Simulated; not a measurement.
# Mg2Se2, PBE: a self-consistent calculation at fixed positions

Program: an electronic-structure code (development build), plane waves with its own PAW datasets. The cell is a known structure type with other elements put in, at an estimated volume. It was generated, and needn't be a real material.

## Input

Lengths are in Å, energies in eV and positions fractional. Keys for the starting density, mixing and convergence are left out.

```yaml
crystal:
  lattice:
    - [2.048624, 3.548317, 0.0]
    - [-2.048624, 3.548317, 0.0]
    - [0.0, 0.0, 6.68102]
  atoms:
    - { symbol: Mg, position: [0.33333, 0.33334, 0.0] }
    - { symbol: Mg, position: [0.66666, 0.66667, 0.5] }
    - { symbol: Se, position: [0.33333, 0.33334, 0.37679] }
    - { symbol: Se, position: [0.66666, 0.66667, 0.87679] }
kpoints:
  mp_grid: { grid: [5, 5, 3], shift: [0.0, 0.0, 0.0] }
magnetization:
  spin_polarized: false
scf:
  occupations: { method: fermi_dirac }
  lower_state_search: "off"
hamiltonian:
  pseudopotentials: { kind: paw }
  xc: pbe
basis:
  ecutwfc: 420
```

## Result

- Free energy: -14790.6237 eV per cell, -3697.6559 eV per atom (its zero depends on the PAW datasets)
- Energy extrapolated to zero smearing: -14790.6237 eV per cell
- Valence electrons: 52
- k-points at the start of the run: 10
- Spin: not polarised

Electrons near each atom are the smooth valence density's integral over a sphere (radii in Å: Mg 1.40, Se 1.40). The spheres may overlap, only waves up to 11 Å⁻¹ are summed, and the values aren't ionic charges.

| Atom | Electrons |
|---|---|
| Mg 1 | 9.13 |
| Mg 2 | 9.13 |
| Se 3 | 15.23 |
| Se 4 | 15.23 |

Long-wave Fourier components of the smooth valence density, as its integral over the cell times exp(-iG·r), in electrons:

| h k l | d, Å | Re | Im |
|---|---|---|---|
| 0 1 0 | 3.548 | -19.7 | 0.00 |
| 1 0 0 | 3.548 | -19.7 | 0.00 |
| 1 1 0 | 3.548 | -19.7 | 0.00 |
| 0 0 2 | 3.341 | 15.3 | 23.5 |
| 0 1 1 | 3.134 | -13.7 | 1.49 |
| 0 1 -1 | 3.134 | 13.7 | 1.49 |
| 1 0 1 | 3.134 | -13.7 | 1.49 |
| 1 0 -1 | 3.134 | 13.7 | 1.49 |
| 1 1 1 | 3.134 | 13.7 | -1.49 |
| 1 1 -1 | 3.134 | -13.7 | -1.49 |
| 0 1 2 | 2.432 | -6.67 | -9.30 |
| 0 1 -2 | 2.432 | -6.67 | 9.30 |
| 1 0 2 | 2.432 | -6.67 | -9.30 |
| 1 0 -2 | 2.432 | -6.67 | 9.30 |

This state isn't known to be the ground state.
